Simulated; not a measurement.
# Pb4Te2O10, a composed functional: a self-consistent calculation at fixed positions

Program: an electronic-structure code (development build), plane waves with its own PAW datasets. The cell is strained, with displaced atoms. It was generated, and needn't be a real material.

## Input

Lengths are in Å, energies in eV and positions fractional. Keys for the starting density, mixing and convergence are left out.

```yaml
crystal:
  lattice:
    - [-0.046289, 5.779097, 0.007159]
    - [3.616995, -2.91222, 5.444104]
    - [3.800918, 2.851179, -5.431096]
  atoms:
    - { symbol: Pb, position: [0.342257, 0.682397, 0.008401] }
    - { symbol: Pb, position: [0.665888, 0.819308, 0.497507] }
    - { symbol: Pb, position: [0.650479, 0.319454, 0.995346] }
    - { symbol: Pb, position: [0.320673, 0.178126, 0.503507] }
    - { symbol: Te, position: [0.000417, 0.992807, 0.993501] }
    - { symbol: Te, position: [0.994887, 0.496632, 0.494416] }
    - { symbol: O, position: [0.238496, 0.022284, 0.139588] }
    - { symbol: O, position: [0.362035, 0.491697, 0.366371] }
    - { symbol: O, position: [0.758941, 0.987784, 0.873653] }
    - { symbol: O, position: [0.648751, 0.519634, 0.631552] }
    - { symbol: O, position: [0.717536, 0.802997, 0.130352] }
    - { symbol: O, position: [0.045611, 0.698959, 0.37686] }
    - { symbol: O, position: [0.265823, 0.192282, 0.867512] }
    - { symbol: O, position: [0.949864, 0.305412, 0.633395] }
    - { symbol: O, position: [0.125906, 0.745763, 0.748109] }
    - { symbol: O, position: [0.888365, 0.26174, 0.257327] }
kpoints:
  mp_grid: { grid: [4, 3, 3], shift: [0.5, 0.0, 0.5] }
magnetization:
  spin_polarized: false
scf:
  occupations: { method: fermi_dirac, width: 0.0389 }
  lower_state_search: "off"
hamiltonian:
  pseudopotentials: { kind: paw }
  xc:
    exchange: { pbe: { weight: 1.0, kappa: 0.584, mu: 0.1326 } }
    correlation: pbesol
basis:
  ecutwfc: 420
```

## Result

- Free energy: -66487.9051 eV per cell, -4155.4941 eV per atom (its zero depends on the PAW datasets)
- Energy extrapolated to zero smearing: -66487.9051 eV per cell
- Valence electrons: 148
- k-points at the start of the run: 18
- Spin: not polarised

Electrons near each atom are the smooth valence density's integral over a sphere (radii in Å: Pb 1.40, Te 1.40, O 0.95). The spheres may overlap, only waves up to 11 Å⁻¹ are summed, and the values aren't ionic charges.

| Atom | Electrons |
|---|---|
| Pb 1 | 11.85 |
| Pb 2 | 11.88 |
| Pb 3 | 11.85 |
| Pb 4 | 11.86 |
| Te 5 | 15.23 |
| Te 6 | 15.47 |
| O 7 | 5.68 |
| O 8 | 5.67 |
| O 9 | 5.71 |
| O 10 | 5.70 |
| O 11 | 5.68 |
| O 12 | 5.72 |
| O 13 | 5.70 |
| O 14 | 5.68 |
| O 15 | 5.74 |
| O 16 | 5.79 |

Long-wave Fourier components of the smooth valence density, as the integral over the cell of the density times exp(-iG·r), in electrons:

| h k l | d, Å | Re | Im |
|---|---|---|---|
| 0 0 1 | 6.184 | -0.58 | -0.17 |
| 0 1 0 | 6.074 | -0.21 | 0.61 |
| 0 1 -1 | 5.441 | 23.2 | -0.77 |
| 1 0 0 | 5.109 | 13.6 | -0.38 |
| 1 -1 1 | 5.098 | 12.8 | 0.12 |
| 1 -1 0 | 4.594 | 6.34 | -0.15 |
| 1 0 1 | 4.523 | -7.21 | 0.31 |
| 0 1 1 | 3.708 | 27.1 | 1.19 |
| 1 0 -1 | 3.535 | -3.22 | -0.80 |
| 1 -1 2 | 3.495 | 3.28 | -0.41 |
| 1 -2 1 | 3.486 | -2.03 | -0.72 |
| 1 1 0 | 3.462 | 1.04 | -2.08 |
| 0 1 -2 | 3.284 | -0.42 | 0.55 |
| 0 2 -1 | 3.234 | -0.52 | 0.83 |

This state isn't known to be the ground state.
